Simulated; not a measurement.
# O2Eu2Cl2, LDA +U: a self-consistent calculation at fixed positions

Program: an electronic-structure code (development build), plane waves with its own PAW datasets. The cell is strained, with displaced atoms. It was generated, and needn't be a real material.

## Input

Lengths are in Å, energies in eV and positions fractional. Keys for the starting density, mixing and convergence are left out.

```yaml
crystal:
  lattice:
    - [3.926039, -0.015314, 0.00769]
    - [-0.015314, 3.949745, -0.016295]
    - [0.012987, -0.027517, 6.655687]
  atoms:
    - { symbol: O, position: [0.997814, 0.99533, 0.002789] }
    - { symbol: O, position: [0.507917, 0.515525, 0.011269] }
    - { symbol: Eu, position: [0.957255, 0.480379, 0.16236] }
    - { symbol: Eu, position: [0.475041, 0.976911, 0.832375] }
    - { symbol: Cl, position: [0.011032, 0.487001, 0.630664] }
    - { symbol: Cl, position: [0.463492, 0.996882, 0.36406] }
kpoints:
  mp_grid: { grid: [5, 5, 3], shift: [0.0, 0.0, 0.0] }
magnetization:
  spin_polarized: false
scf:
  occupations: { method: fermi_dirac }
hamiltonian:
  pseudopotentials: { kind: paw }
  xc: lda
  hubbard:
    projectors: all-electron-ortho-atomic
    sites: [{ species: Eu, l: f, u_eff: 2.15 }]
basis:
  ecutwfc: 420
```

## Result

- Free energy: -20326.6488 eV per cell, -3387.7748 eV per atom (its zero depends on the PAW datasets)
- Energy extrapolated to zero smearing: -20326.6418 eV per cell
- Valence electrons: 60
- k-points at the start of the run: 38
- Spin: not polarised

Electrons near each atom are the smooth valence density's integral over a sphere (radii in Å: O 0.95, Eu 1.40, Cl 1.28). The spheres may overlap, only waves up to 11 Å⁻¹ are summed, and the values aren't ionic charges.

| Atom | Electrons |
|---|---|
| O 1 | 5.72 |
| O 2 | 5.75 |
| Eu 3 | 14.96 |
| Eu 4 | 14.82 |
| Cl 5 | 6.20 |
| Cl 6 | 6.21 |

Eigenvalues of the Hubbard occupation matrices (for one spin):

- Eu 3 4f: 0.02 0.03 0.05 0.06 0.99 0.99 0.99
- Eu 4 4f: 0.03 0.03 0.05 0.06 0.99 0.99 1.00

Long-wave Fourier components of the smooth valence density, as the integral over the cell of the density times exp(-iG·r), in electrons:

| h k l | d, Å | Re | Im |
|---|---|---|---|
| 0 0 1 | 6.655 | 18.2 | -0.42 |
| 0 1 0 | 3.950 | 0.01 | 0.62 |
| 1 0 0 | 3.926 | -0.14 | 0.20 |
| 0 1 -1 | 3.409 | 1.90 | -11.4 |
| 1 0 1 | 3.387 | 3.38 | -9.70 |
| 0 1 1 | 3.384 | -2.28 | 13.0 |
| 1 0 -1 | 3.376 | -3.29 | 13.2 |
| 0 0 2 | 3.328 | -1.27 | -1.20 |
| 1 -1 0 | 2.795 | -15.4 | -1.45 |
| 1 1 0 | 2.774 | -14.3 | -7.26 |
| 1 -1 1 | 2.585 | 1.71 | -0.99 |
| 1 -1 -1 | 2.569 | 4.95 | 0.07 |
| 1 1 -1 | 2.563 | 4.78 | -2.11 |
| 1 1 1 | 2.557 | 2.66 | -3.50 |

This state isn't known to be the ground state. Spin polarisation was switched off, and a magnetic state may lie much lower.
